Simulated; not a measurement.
# Ba2F2Zn2Sb2, r2SCAN: a self-consistent calculation at fixed positions

Program: an electronic-structure code (development build), plane waves with its own PAW datasets. The cell is strained, with displaced atoms. It was generated, and needn't be a real material.

## Input

Lengths are in Å, energies in eV and positions fractional. Keys for the starting density, mixing and convergence are left out.

```yaml
crystal:
  lattice:
    - [4.520353, 0.023451, 0.014104]
    - [0.023451, 4.47302, 0.015882]
    - [0.031076, 0.034993, 9.777029]
  atoms:
    - { symbol: Ba, position: [0.803185, 0.731212, 0.374544] }
    - { symbol: Ba, position: [0.196288, 0.282183, 0.674343] }
    - { symbol: F, position: [0.240131, 0.741335, 0.48257] }
    - { symbol: F, position: [0.772167, 0.230065, 0.496471] }
    - { symbol: Zn, position: [0.246434, 0.717813, 0.993795] }
    - { symbol: Zn, position: [0.778816, 0.255699, 0.018038] }
    - { symbol: Sb, position: [0.207168, 0.231521, 0.147597] }
    - { symbol: Sb, position: [0.737879, 0.780757, 0.851618] }
kpoints:
  mp_grid: { grid: [4, 4, 2], shift: [0.5, 0.0, 0.5] }
magnetization:
  spin_polarized: false
scf:
  occupations: { method: fermi_dirac, width: 0.0414 }
  lower_state_search: "off"
hamiltonian:
  pseudopotentials: { kind: paw }
  xc: r2scan
basis:
  ecutwfc: 500
```

## Result

- Free energy: -33207.0176 eV per cell, -4150.8772 eV per atom (its zero depends on the PAW datasets)
- Energy extrapolated to zero smearing: -33207.0175 eV per cell
- Valence electrons: 88
- k-points at the start of the run: 16
- Spin: not polarised

Electrons near each atom are the smooth valence density's integral over a sphere (radii in Å: Ba 1.40, F 0.96, Zn 1.40, Sb 1.40). The spheres may overlap, only waves up to 11 Å⁻¹ are summed, and the values aren't ionic charges.

| Atom | Electrons |
|---|---|
| Ba 1 | 7.43 |
| Ba 2 | 7.33 |
| F 3 | 6.76 |
| F 4 | 6.74 |
| Zn 5 | 11.27 |
| Zn 6 | 11.37 |
| Sb 7 | 13.35 |
| Sb 8 | 13.30 |

Long-wave Fourier components of the smooth valence density, as its integral over the cell times exp(-iG·r), in electrons:

| h k l | d, Å | Re | Im |
|---|---|---|---|
| 0 0 1 | 9.777 | 16.0 | -0.16 |
| 0 0 2 | 4.888 | 22.4 | 1.41 |
| 1 0 0 | 4.520 | 9.42 | 0.24 |
| 0 1 0 | 4.473 | -0.17 | -0.17 |
| 1 0 1 | 4.113 | -8.69 | -4.34 |
| 1 0 -1 | 4.093 | 8.56 | 1.66 |
| 0 1 1 | 4.078 | -9.97 | -1.44 |
| 0 1 -1 | 4.056 | 10.4 | -1.80 |
| 1 0 2 | 3.329 | -19.9 | -1.43 |
| 0 1 2 | 3.312 | -31.2 | 2.88 |
| 1 0 -2 | 3.308 | 23.0 | 4.88 |
| 0 1 -2 | 3.288 | 27.0 | 1.34 |
| 0 0 3 | 3.259 | -5.35 | -7.69 |
| 1 1 0 | 3.196 | 2.88 | -1.50 |

This state isn't known to be the ground state.
